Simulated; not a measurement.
# Pr2F2Te, PBE: a self-consistent calculation at fixed positions

Program: an electronic-structure code (development build), plane waves with its own PAW datasets. The cell is a known structure type with other elements put in, then strained and with its atoms displaced. It was generated, and needn't be a real material.

## Input

Lengths are in Å, energies in eV and positions fractional. Keys for the starting density, mixing and convergence are left out.

```yaml
crystal:
  lattice:
    - [0.060678, 4.180039, -0.01585]
    - [4.084682, 0.060678, -0.022518]
    - [2.108371, 2.14548, -6.395356]
  atoms:
    - { symbol: Pr, position: [0.306729, 0.356835, 0.322978] }
    - { symbol: Pr, position: [0.673128, 0.645114, 0.702216] }
    - { symbol: F, position: [0.227969, 0.768746, 0.548388] }
    - { symbol: F, position: [0.742378, 0.165418, 0.506974] }
    - { symbol: Te, position: [0.016111, 0.022468, 0.993115] }
kpoints:
  mp_grid: { grid: [5, 5, 3], shift: [0.0, 0.0, 0.0] }
magnetization:
  spin_polarized: false
scf:
  occupations: { method: fermi_dirac }
  lower_state_search: "off"
hamiltonian:
  pseudopotentials: { kind: paw }
  xc: pbe
basis:
  ecutwfc: 420
```

## Result

- Free energy: -22470.9986 eV per cell, -4494.1997 eV per atom (its zero depends on the PAW datasets)
- Energy extrapolated to zero smearing: -22470.5254 eV per cell
- Valence electrons: 56
- k-points at the start of the run: 38
- Spin: not polarised

Electrons near each atom are the smooth valence density's integral over a sphere (radii in Å: Pr 1.40, F 0.96, Te 1.40). The spheres may overlap, only waves up to 11 Å⁻¹ are summed, and the values aren't ionic charges.

| Atom | Electrons |
|---|---|
| Pr 1 | 10.48 |
| Pr 2 | 10.61 |
| F 3 | 6.77 |
| F 4 | 6.79 |
| Te 5 | 14.14 |

Long-wave Fourier components of the smooth valence density, as its integral over the cell times exp(-iG·r), in electrons:

| h k l | d, Å | Re | Im |
|---|---|---|---|
| 0 0 1 | 6.376 | -6.50 | 3.49 |
| 1 0 1 | 3.980 | 1.70 | -0.61 |
| 1 0 0 | 3.962 | 5.81 | -1.51 |
| 0 1 1 | 3.901 | -1.47 | -0.69 |
| 0 1 0 | 3.876 | 5.63 | -0.72 |
| 0 0 2 | 3.188 | 11.3 | -1.39 |
| 1 0 2 | 2.991 | 17.5 | -0.54 |
| 1 0 -1 | 2.969 | 18.4 | -0.25 |
| 1 1 1 | 2.964 | 10.5 | -3.31 |
| 0 1 2 | 2.961 | 26.0 | -3.15 |
| 0 1 -1 | 2.929 | 17.6 | -1.72 |
| 1 -1 0 | 2.878 | 9.57 | 2.19 |
| 1 1 2 | 2.702 | 14.5 | -1.49 |
| 1 1 0 | 2.674 | 13.0 | 0.64 |

This state isn't known to be the ground state.
